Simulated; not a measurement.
# Co3NiTb2, a composed functional: a self-consistent calculation at fixed positions

Program: an electronic-structure code (development build), plane waves with its own PAW datasets. The cell is a crystal's, with a point defect. It was generated, and needn't be a real material.

## Input

Lengths are in Å, energies in eV and positions fractional. Keys for the starting density, mixing and convergence are left out.

```yaml
crystal:
  lattice:
    - [5.181437, -0.046257, 0.035052]
    - [-2.630778, 4.510044, 0.014456]
    - [0.055446, -2.960995, 4.058478]
  atoms:
    - { symbol: Co, position: [0.53692, 0.061932, 0.036741] }
    - { symbol: Ni, position: [0.995255, 0.493994, 0.007414] }
    - { symbol: Co, position: [0.45827, 0.44445, 0.940713] }
    - { symbol: Co, position: [0.525988, 0.001439, 0.548752] }
    - { symbol: Tb, position: [0.140296, 0.223369, 0.402976] }
    - { symbol: Tb, position: [0.854015, 0.760625, 0.634441] }
kpoints:
  mp_grid: { grid: [4, 5, 5], shift: [0.5, 0.0, 0.5] }
magnetization:
  spin_polarized: false
scf:
  occupations: { method: cold, width: 0.0134 }
  lower_state_search: "off"
hamiltonian:
  pseudopotentials: { kind: paw }
  xc: { exchange: { slater: 0.58, pbe: 0.42 }, correlation: pbe }
basis:
  ecutwfc: 420
```

## Result

- Free energy: -40547.7355 eV per cell, -6757.9559 eV per atom (its zero depends on the PAW datasets)
- Energy extrapolated to zero smearing: -40547.7354 eV per cell
- Valence electrons: 107
- k-points at the start of the run: 50
- Spin: not polarised

Electrons near each atom are the smooth valence density's integral over a sphere (radii in Å: Co 1.39, Ni 1.38, Tb 1.40). The spheres may overlap, only waves up to 11 Å⁻¹ are summed, and the values aren't ionic charges.

| Atom | Electrons |
|---|---|
| Co 1 | 16.67 |
| Ni 2 | 17.69 |
| Co 3 | 16.73 |
| Co 4 | 16.73 |
| Tb 5 | 17.08 |
| Tb 6 | 17.09 |

Long-wave Fourier components of the smooth valence density, as its integral over the cell times exp(-iG·r), in electrons:

| h k l | d, Å | Re | Im |
|---|---|---|---|
| 1 -1 0 | 4.235 | -5.13 | -1.97 |
| 1 0 0 | 4.210 | -8.94 | 2.71 |
| 0 1 -1 | 4.192 | -13.2 | -4.72 |
| 0 0 1 | 4.079 | 7.90 | 8.06 |
| 1 -1 1 | 3.645 | -10.5 | 0.73 |
| 0 1 0 | 3.643 | 1.90 | -10.5 |
| 1 0 -1 | 3.567 | 2.36 | 4.79 |
| 1 -2 1 | 2.611 | 18.9 | -12.9 |
| 2 -1 0 | 2.590 | 17.8 | -7.05 |
| 1 1 -1 | 2.570 | 19.4 | 11.0 |
| 1 0 1 | 2.545 | -16.5 | -5.12 |
| 1 -1 -1 | 2.528 | -21.0 | -9.78 |
| 0 1 -2 | 2.510 | -20.5 | 4.59 |
| 2 -2 1 | 2.225 | 27.8 | 7.40 |

This state isn't known to be the ground state.
